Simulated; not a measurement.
# O6RbV2, PBE: a self-consistent calculation at fixed positions

Program: an electronic-structure code (development build), plane waves with its own PAW datasets. The cell is a known structure type with other elements put in, then strained and with its atoms displaced. It was generated, and needn't be a real material.

## Input

Lengths are in Å, energies in eV and positions fractional. Keys for the starting density, mixing and convergence are left out.

```yaml
crystal:
  lattice:
    - [0.038758, 3.895427, -0.016259]
    - [5.02365, -1.896881, 0.063579]
    - [2.741192, 0.057894, -6.75535]
  atoms:
    - { symbol: O, position: [0.346678, 0.613895, 0.560658] }
    - { symbol: O, position: [0.691938, 0.410093, 0.425709] }
    - { symbol: Rb, position: [0.000398, 0.977471, 0.006702] }
    - { symbol: V, position: [0.18174, 0.382967, 0.351837] }
    - { symbol: V, position: [0.845509, 0.603938, 0.661839] }
    - { symbol: O, position: [0.372951, 0.675987, 0.126174] }
    - { symbol: O, position: [0.680494, 0.351246, 0.888132] }
    - { symbol: O, position: [0.03638, 0.039578, 0.317707] }
    - { symbol: O, position: [0.956969, 0.949112, 0.68284] }
kpoints:
  mp_grid: { grid: [5, 4, 3], shift: [0.0, 0.5, 0.0] }
magnetization:
  spin_polarized: false
scf:
  occupations: { method: methfessel_paxton, width: 0.0117 }
  lower_state_search: "off"
hamiltonian:
  pseudopotentials: { kind: paw }
  xc: pbe
basis:
  ecutwfc: 420
```

## Result

- Free energy: -12497.0922 eV per cell, -1388.5658 eV per atom (its zero depends on the PAW datasets)
- Energy extrapolated to zero smearing: -12497.0922 eV per cell
- Valence electrons: 71
- k-points at the start of the run: 30
- Spin: not polarised

Electrons near each atom are the smooth valence density's integral over a sphere (radii in Å: O 0.95, Rb 1.40, V 1.40). The spheres may overlap, only waves up to 11 Å⁻¹ are summed, and the values aren't ionic charges.

| Atom | Electrons |
|---|---|
| O 1 | 5.54 |
| O 2 | 5.56 |
| Rb 3 | 7.64 |
| V 4 | 12.88 |
| V 5 | 13.17 |
| O 6 | 5.57 |
| O 7 | 5.62 |
| O 8 | 5.48 |
| O 9 | 5.51 |

Long-wave Fourier components of the smooth valence density, as its integral over the cell times exp(-iG·r), in electrons:

| h k l | d, Å | Re | Im |
|---|---|---|---|
| 0 0 1 | 6.785 | -12.1 | -0.59 |
| 0 1 1 | 4.759 | 4.63 | -0.05 |
| 0 1 0 | 4.693 | -13.4 | 1.77 |
| 1 0 0 | 3.617 | 13.4 | 0.90 |
| 1 -1 0 | 3.578 | 12.5 | -0.89 |
| 1 0 1 | 3.410 | -20.0 | 3.31 |
| 0 1 2 | 3.403 | 23.1 | -1.90 |
| 0 0 2 | 3.392 | -1.02 | 0.66 |
| 1 -1 -1 | 3.352 | -18.8 | 0.74 |
| 0 1 -1 | 3.332 | 20.0 | 1.49 |
| 1 0 -1 | 3.011 | 11.8 | -0.46 |
| 1 -1 1 | 3.006 | 12.9 | -3.02 |
| 1 0 2 | 2.682 | -5.76 | 0.09 |
| 1 -1 -2 | 2.641 | -3.51 | 0.18 |

This state isn't known to be the ground state.
